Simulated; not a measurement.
# BiNb3, r2SCAN: a self-consistent calculation at fixed positions

Program: an electronic-structure code (development build), plane waves with its own PAW datasets. The cell is a known structure type with other elements put in, at an estimated volume. It was generated, and needn't be a real material.

## Input

Lengths are in Å, energies in eV and positions fractional. Keys for the starting density, mixing and convergence are left out.

```yaml
crystal:
  lattice:
    - [4.440316, 0.0, 0.0]
    - [0.0, 4.440316, 0.0]
    - [0.0, 0.0, 4.440316]
  atoms:
    - { symbol: Bi, position: [0.0, 0.0, 0.0] }
    - { symbol: Nb, position: [0.0, 0.5, 0.5] }
    - { symbol: Nb, position: [0.5, 0.0, 0.5] }
    - { symbol: Nb, position: [0.5, 0.5, 0.0] }
kpoints:
  mp_grid: { grid: [4, 4, 4], shift: [0.0, 0.0, 0.0] }
magnetization:
  spin_polarized: false
scf:
  occupations: { method: fermi_dirac }
  lower_state_search: "off"
hamiltonian:
  pseudopotentials: { kind: paw }
  xc: r2scan
basis:
  ecutwfc: 500
```

## Result

- Free energy: -26101.1156 eV per cell, -6525.2789 eV per atom (its zero depends on the PAW datasets)
- Energy extrapolated to zero smearing: -26101.0829 eV per cell
- Valence electrons: 54
- k-points at the start of the run: 10
- Spin: not polarised

Electrons near each atom are the smooth valence density's integral over a sphere (radii in Å: Bi 1.40, Nb 1.40). The spheres may overlap, only waves up to 11 Å⁻¹ are summed, and the values aren't ionic charges.

| Atom | Electrons |
|---|---|
| Bi 1 | 12.99 |
| Nb 2 | 11.14 |
| Nb 3 | 11.14 |
| Nb 4 | 11.14 |

Long-wave Fourier components of the smooth valence density, as the integral over the cell of the density times exp(-iG·r), in electrons:

| h k l | d, Å | Re | Im |
|---|---|---|---|
| 0 0 1 | 4.440 | 1.36 | 0.00 |
| 0 1 0 | 4.440 | 1.36 | 0.00 |
| 1 0 0 | 4.440 | 1.36 | 0.00 |
| 0 1 1 | 3.140 | 1.29 | 0.00 |
| 0 1 -1 | 3.140 | 1.29 | 0.00 |
| 1 0 1 | 3.140 | 1.29 | 0.00 |
| 1 0 -1 | 3.140 | 1.29 | 0.00 |
| 1 1 0 | 3.140 | 1.29 | 0.00 |
| 1 -1 0 | 3.140 | 1.29 | 0.00 |
| 1 1 1 | 2.564 | 23.0 | 0.00 |
| 1 1 -1 | 2.564 | 23.0 | 0.00 |
| 1 -1 1 | 2.564 | 23.0 | 0.00 |
| 1 -1 -1 | 2.564 | 23.0 | 0.00 |
| 0 0 2 | 2.220 | 18.5 | 0.00 |

This state isn't known to be the ground state.
